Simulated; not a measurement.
# Ba2H2Br2, PBE with spin-orbit coupling: a self-consistent calculation at fixed positions

Program: an electronic-structure code (development build), plane waves with its own PAW datasets. The cell is a known structure type with other elements put in, then strained and with its atoms displaced. It was generated, and needn't be a real material.

## Input

Lengths are in Å, energies in eV and positions fractional. Keys for the starting density, mixing and convergence are left out.

```yaml
crystal:
  lattice:
    - [4.391195, 0.024854, 0.056332]
    - [0.024854, 4.327184, -0.109246]
    - [0.096535, -0.187213, 7.462079]
  atoms:
    - { symbol: Ba, position: [0.027963, 0.557816, 0.121937] }
    - { symbol: Ba, position: [0.49048, 0.944299, 0.865756] }
    - { symbol: H, position: [0.046756, 0.987572, 0.947202] }
    - { symbol: H, position: [0.476654, 0.534067, 0.977321] }
    - { symbol: Br, position: [0.035843, 0.498185, 0.713469] }
    - { symbol: Br, position: [0.522926, 0.010364, 0.308199] }
kpoints:
  mp_grid: { grid: [4, 4, 3], shift: [0.0, 0.5, 0.0] }
magnetization:
  noncollinear: true
  spin_orbit: true
scf:
  occupations: { method: fermi_dirac }
hamiltonian:
  pseudopotentials: { kind: paw_fr }
  xc: pbe
basis:
  ecutwfc: 420
```

## Result

- Free energy: -17513.2890 eV per cell, -2918.8815 eV per atom (its zero depends on the PAW datasets)
- Energy extrapolated to zero smearing: -17513.2890 eV per cell
- Valence electrons: 36
- k-points at the start of the run: 24
- Spin: spinor wavefunctions, with every site's spin moment under 0.01 μB

Electrons near each atom are the smooth valence density's integral over a sphere (radii in Å: Ba 1.40, H 0.66, Br 1.40). The spheres may overlap, only waves up to 11 Å⁻¹ are summed, and the values aren't ionic charges.

| Atom | Electrons |
|---|---|
| Ba 1 | 7.47 |
| Ba 2 | 7.58 |
| H 3 | 0.74 |
| H 4 | 0.76 |
| Br 5 | 6.16 |
| Br 6 | 6.11 |

Long-wave Fourier components of the smooth valence density, as the integral over the cell of the density times exp(-iG·r), in electrons:

| h k l | d, Å | Re | Im |
|---|---|---|---|
| 0 0 1 | 7.453 | 9.65 | 1.20 |
| 1 0 0 | 4.390 | -0.20 | -2.13 |
| 0 1 0 | 4.323 | 0.05 | 3.88 |
| 1 0 1 | 3.827 | 1.87 | -0.34 |
| 0 1 -1 | 3.824 | -0.48 | 3.79 |
| 1 0 -1 | 3.740 | -0.49 | -2.01 |
| 0 0 2 | 3.727 | -5.26 | 1.73 |
| 0 1 1 | 3.660 | -1.02 | 1.65 |
| 1 1 0 | 3.099 | -10.7 | 1.50 |
| 1 -1 0 | 3.061 | -11.2 | 1.29 |
| 0 1 -2 | 2.896 | -0.26 | -9.05 |
| 1 -1 1 | 2.887 | -2.76 | 0.14 |
| 1 1 -1 | 2.880 | -2.91 | -0.13 |
| 1 0 2 | 2.878 | -0.72 | -9.02 |

This state isn't known to be the ground state.
